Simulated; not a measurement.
# Na5SCoO2, HSE06: a self-consistent calculation at fixed positions

Program: an electronic-structure code (development build), plane waves with its own PAW datasets. The cell is strained, with displaced atoms. It was generated, and needn't be a real material.

## Input

Lengths are in Å, energies in eV and positions fractional. Keys for the starting density, mixing and convergence are left out.

```yaml
crystal:
  lattice:
    - [4.59283, 0.058115, 0.02911]
    - [0.058115, 4.6955, -0.012105]
    - [0.051003, -0.021208, 8.163342]
  atoms:
    - { symbol: Na, position: [0.001447, 0.995731, 0.498074] }
    - { symbol: S, position: [0.488478, 0.500093, 0.49411] }
    - { symbol: Na, position: [0.009475, 0.507679, 0.250648] }
    - { symbol: Na, position: [0.507375, 0.00313, 0.249914] }
    - { symbol: Na, position: [0.000964, 0.513018, 0.744252] }
    - { symbol: Na, position: [0.493578, 0.993768, 0.7385] }
    - { symbol: Co, position: [0.996635, 0.007406, 0.005245] }
    - { symbol: O, position: [0.00136, 0.994811, 0.217427] }
    - { symbol: O, position: [0.010635, 0.997832, 0.782003] }
kpoints:
  mp_grid: { grid: [2, 2, 1], shift: [0, 0, 0] }
magnetization:
  spin_polarized: false
scf:
  occupations: { method: fermi_dirac }
hamiltonian:
  pseudopotentials: { kind: paw }
  xc: hse06
basis:
  ecutwfc: 420
```

## Result

The hybrid ran on the mesh above. Its free energy and density were then corrected to a 4×4×3 mesh, by adding the change that a PBE run showed between the two meshes.

- Free energy: -14597.6524 eV per cell, -1621.9614 eV per atom (its zero depends on the PAW datasets)
- Valence electrons: 80
- k-points at the start of the run: 4
- Spin: not polarised

Electrons near each atom are the smooth valence density's integral over a sphere (radii in Å: Na 1.40, S 1.32, Co 1.39, O 0.95). The spheres may overlap, only waves up to 11 Å⁻¹ are summed, and the values aren't ionic charges.

| Atom | Electrons |
|---|---|
| Na 1 | 8.33 |
| S 2 | 5.25 |
| Na 3 | 8.33 |
| Na 4 | 8.36 |
| Na 5 | 8.32 |
| Na 6 | 8.36 |
| Co 7 | 17.27 |
| O 8 | 5.73 |
| O 9 | 5.68 |

Long-wave Fourier components of the smooth valence density, as its integral over the cell times exp(-iG·r), in electrons:

| h k l | d, Å | Re | Im |
|---|---|---|---|
| 0 0 1 | 8.163 | 3.62 | -0.86 |
| 0 1 0 | 4.694 | 29.1 | 0.92 |
| 1 0 0 | 4.591 | 29.0 | -0.97 |
| 0 0 2 | 4.081 | -13.6 | -2.05 |
| 0 1 -1 | 4.079 | 13.5 | -0.48 |
| 0 1 1 | 4.060 | 12.2 | -1.25 |
| 1 0 1 | 4.024 | 13.8 | 0.24 |
| 1 0 -1 | 3.980 | 12.6 | 0.98 |
| 1 1 0 | 3.324 | 5.12 | 1.14 |
| 1 -1 0 | 3.242 | 5.11 | 0.00 |
| 0 1 -2 | 3.088 | 7.95 | -0.15 |
| 1 1 1 | 3.085 | 7.04 | -1.22 |
| 1 1 -1 | 3.073 | 4.13 | -0.06 |
| 0 1 2 | 3.072 | 8.10 | -3.08 |

This state isn't known to be the ground state.
